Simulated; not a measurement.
# IrMn3NSc2Pt6, PBE: a self-consistent calculation at fixed positions

Program: an electronic-structure code (development build), plane waves with its own PAW datasets. The cell is a stack of two films. It was generated, and needn't be a real material.

## Input

Lengths are in Å, energies in eV and positions fractional. Keys for the starting density, mixing and convergence are left out.

```yaml
crystal:
  lattice:
    - [3.876228, -5.4e-05, -0.000181]
    - [5.4e-05, -3.876935, -0.000329]
    - [-0.000565, 0.001029, 12.12202]
  atoms:
    - { symbol: Ir, position: [0.026296, 0.294866, 0.234624] }
    - { symbol: Mn, position: [0.539226, 0.212799, 0.085064] }
    - { symbol: Mn, position: [0.052621, 0.793855, 0.072899] }
    - { symbol: Mn, position: [0.548454, 0.776196, 0.242587] }
    - { symbol: "N", position: [0.498498, 0.769802, 0.095043] }
    - { symbol: Sc, position: [0.57971, 0.61102, 0.573988] }
    - { symbol: Sc, position: [0.562406, 0.616471, 0.902556] }
    - { symbol: Pt, position: [0.601213, 0.178274, 0.413256] }
    - { symbol: Pt, position: [0.554237, 0.119856, 0.738177] }
    - { symbol: Pt, position: [0.114132, 0.142221, 0.575252] }
    - { symbol: Pt, position: [0.055245, 0.170278, 0.911676] }
    - { symbol: Pt, position: [0.07919, 0.626639, 0.412295] }
    - { symbol: Pt, position: [0.132788, 0.607014, 0.73415] }
kpoints:
  mp_grid: { grid: [5, 5, 2], shift: [0.5, 0.5, 0.0] }
magnetization:
  spin_polarized: false
scf:
  occupations: { method: fermi_dirac }
  lower_state_search: "off"
hamiltonian:
  pseudopotentials: { kind: paw }
  xc: pbe
basis:
  ecutwfc: 420
```

## Result

- Free energy: -103430.2206 eV per cell, -7956.1708 eV per atom (its zero depends on the PAW datasets)
- Energy extrapolated to zero smearing: -103429.9912 eV per cell
- Valence electrons: 197
- k-points at the start of the run: 26
- Spin: not polarised

Electrons near each atom are the smooth valence density's integral over a sphere (radii in Å: Ir 1.40, Mn 1.40, N 1.02, Sc 1.40, Pt 1.40). The spheres may overlap, only waves up to 11 Å⁻¹ are summed, and the values aren't ionic charges.

| Atom | Electrons |
|---|---|
| Ir 1 | 15.95 |
| Mn 2 | 15.37 |
| Mn 3 | 15.34 |
| Mn 4 | 15.00 |
| N 5 | 5.32 |
| Sc 6 | 10.12 |
| Sc 7 | 9.96 |
| Pt 8 | 17.18 |
| Pt 9 | 17.27 |
| Pt 10 | 17.27 |
| Pt 11 | 17.15 |
| Pt 12 | 17.22 |
| Pt 13 | 17.30 |

Long-wave Fourier components of the smooth valence density, as its integral over the cell times exp(-iG·r), in electrons:

| h k l | d, Å | Re | Im |
|---|---|---|---|
| 0 0 1 | 12.122 | -2.26 | -3.14 |
| 0 0 2 | 6.061 | -3.17 | -5.70 |
| 0 0 3 | 4.041 | -2.05 | -14.7 |
| 0 1 0 | 3.877 | 3.84 | -11.3 |
| 1 0 0 | 3.876 | 2.42 | -9.79 |
| 0 1 -1 | 3.693 | 0.70 | 3.28 |
| 0 1 1 | 3.692 | 13.7 | 4.41 |
| 1 0 -1 | 3.692 | -11.3 | -1.04 |
| 1 0 1 | 3.692 | 8.88 | 3.50 |
| 0 1 -2 | 3.266 | 1.04 | 4.21 |
| 0 1 2 | 3.266 | 9.94 | -12.5 |
| 1 0 -2 | 3.266 | 13.1 | -6.35 |
| 1 0 2 | 3.265 | 2.36 | 5.23 |
| 0 0 4 | 3.030 | -0.14 | 6.12 |

This state isn't known to be the ground state.
